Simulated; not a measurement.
# Ni2SmP2, PBE: a self-consistent calculation at fixed positions

Program: an electronic-structure code (development build), plane waves with its own PAW datasets. The cell is disordered. It was generated, and needn't be a real material.

## Input

Lengths are in Å, energies in eV and positions fractional. Keys for the starting density, mixing and convergence are left out.

```yaml
crystal:
  lattice:
    - [4.72207, 0.05302, -0.354667]
    - [0.792842, 3.925023, 0.841762]
    - [-0.694616, -0.618167, 4.384681]
  atoms:
    - { symbol: Ni, position: [0.733405, 0.110366, 0.09549] }
    - { symbol: Ni, position: [0.461264, 0.985887, 0.417749] }
    - { symbol: Sm, position: [0.122989, 0.235183, 0.785507] }
    - { symbol: P, position: [0.959847, 0.578751, 0.235554] }
    - { symbol: P, position: [0.481397, 0.640828, 0.048224] }
kpoints:
  mp_grid: { grid: [4, 5, 4], shift: [0.5, 0.0, 0.5] }
magnetization:
  spin_polarized: false
scf:
  occupations: { method: fermi_dirac }
  lower_state_search: "off"
hamiltonian:
  pseudopotentials: { kind: paw }
  xc: pbe
basis:
  ecutwfc: 420
```

## Result

- Free energy: -21431.8630 eV per cell, -4286.3726 eV per atom (its zero depends on the PAW datasets)
- Energy extrapolated to zero smearing: -21431.4943 eV per cell
- Valence electrons: 62
- k-points at the start of the run: 40
- Spin: not polarised

Electrons near each atom are the smooth valence density's integral over a sphere (radii in Å: Ni 1.38, Sm 1.40, P 1.39). The spheres may overlap, only waves up to 11 Å⁻¹ are summed, and the values aren't ionic charges.

| Atom | Electrons |
|---|---|
| Ni 1 | 18.13 |
| Ni 2 | 17.63 |
| Sm 3 | 14.00 |
| P 4 | 4.90 |
| P 5 | 4.98 |

Long-wave Fourier components of the smooth valence density, as the integral over the cell of the density times exp(-iG·r), in electrons:

| h k l | d, Å | Re | Im |
|---|---|---|---|
| 1 0 0 | 4.513 | -8.56 | 3.98 |
| 0 0 1 | 4.347 | 5.10 | -9.25 |
| 0 1 0 | 4.004 | 23.6 | -15.8 |
| 1 0 -1 | 3.594 | -3.28 | 0.01 |
| 1 1 0 | 3.352 | -12.2 | -1.20 |
| 0 1 1 | 3.080 | 1.29 | -18.9 |
| 0 1 -1 | 2.826 | -8.66 | 1.29 |
| 1 0 1 | 2.810 | 21.6 | 23.8 |
| 1 1 -1 | 2.804 | 6.43 | 12.2 |
| 1 -1 0 | 2.732 | -16.5 | 12.4 |
| 1 -1 -1 | 2.562 | 6.21 | -6.48 |
| 1 1 1 | 2.527 | 24.8 | 8.52 |
| 2 0 0 | 2.257 | 0.47 | -2.58 |
| 2 0 -1 | 2.235 | -24.9 | -8.30 |

This state isn't known to be the ground state. Spin polarisation was switched off, and a magnetic state may lie much lower.
